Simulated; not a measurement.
# Sn2Ir2Ge, a composed functional: a self-consistent calculation at fixed positions

Program: an electronic-structure code (development build), plane waves with its own PAW datasets. The cell is a crystal's, with a point defect. It was generated, and needn't be a real material.

## Input

Lengths are in Å, energies in eV and positions fractional. Keys for the starting density, mixing and convergence are left out.

```yaml
crystal:
  lattice:
    - [2.154313, 3.707566, -0.029247]
    - [-2.163397, 3.71281, 0.003693]
    - [-0.045984, -0.020596, 5.974721]
  atoms:
    - { symbol: Sn, position: [0.331315, 0.326563, 0.253749] }
    - { symbol: Sn, position: [0.651976, 0.700901, 0.735518] }
    - { symbol: Ir, position: [0.015789, 0.004586, 0.011782] }
    - { symbol: Ir, position: [0.008146, 0.999104, 0.502783] }
    - { symbol: Ge, position: [0.674802, 0.677807, 0.180096] }
kpoints:
  mp_grid: { grid: [3, 3, 2], shift: [0, 0, 0] }
magnetization:
  spin_polarized: false
scf:
  occupations: { method: fermi_dirac }
hamiltonian:
  pseudopotentials: { kind: paw }
  xc:
    exchange: hjs_pbesol
    correlation: pbesol
    exx: { coeff: 0.345, omega: 0.176 }
basis:
  ecutwfc: 420
```

## Result

The hybrid ran on the mesh above. Its free energy and density were then corrected to a 5×5×3 mesh, by adding the change that a PBEsol run showed between the two meshes.

- Free energy: -39934.8707 eV per cell, -7986.9741 eV per atom (its zero depends on the PAW datasets)
- Valence electrons: 76
- k-points at the start of the run: 10
- Spin: not polarised

Electrons near each atom are the smooth valence density's integral over a sphere (radii in Å: Sn 1.40, Ir 1.40, Ge 1.40). The spheres may overlap, only waves up to 11 Å⁻¹ are summed, and the values aren't ionic charges.

| Atom | Electrons |
|---|---|
| Sn 1 | 12.53 |
| Sn 2 | 12.19 |
| Ir 3 | 16.04 |
| Ir 4 | 15.93 |
| Ge 5 | 13.31 |

Long-wave Fourier components of the smooth valence density, as its integral over the cell times exp(-iG·r), in electrons:

| h k l | d, Å | Re | Im |
|---|---|---|---|
| 0 0 1 | 5.974 | 3.87 | -12.1 |
| 0 1 0 | 3.736 | 11.9 | 10.0 |
| 1 0 0 | 3.728 | 8.77 | 7.16 |
| 1 1 0 | 3.710 | 6.34 | -10.2 |
| 1 0 -1 | 3.187 | 4.92 | 0.05 |
| 0 1 1 | 3.182 | -9.09 | 7.59 |
| 1 1 -1 | 3.162 | -8.60 | -8.18 |
| 0 1 -1 | 3.154 | 5.92 | -1.80 |
| 1 1 1 | 3.142 | 4.42 | 0.58 |
| 1 0 1 | 3.139 | -7.69 | 5.54 |
| 0 0 2 | 2.987 | -2.26 | -10.4 |
| 1 0 -2 | 2.350 | 17.1 | -7.37 |
| 0 1 2 | 2.344 | 28.9 | -3.58 |
| 1 1 -2 | 2.335 | 31.3 | -0.41 |

This state isn't known to be the ground state.
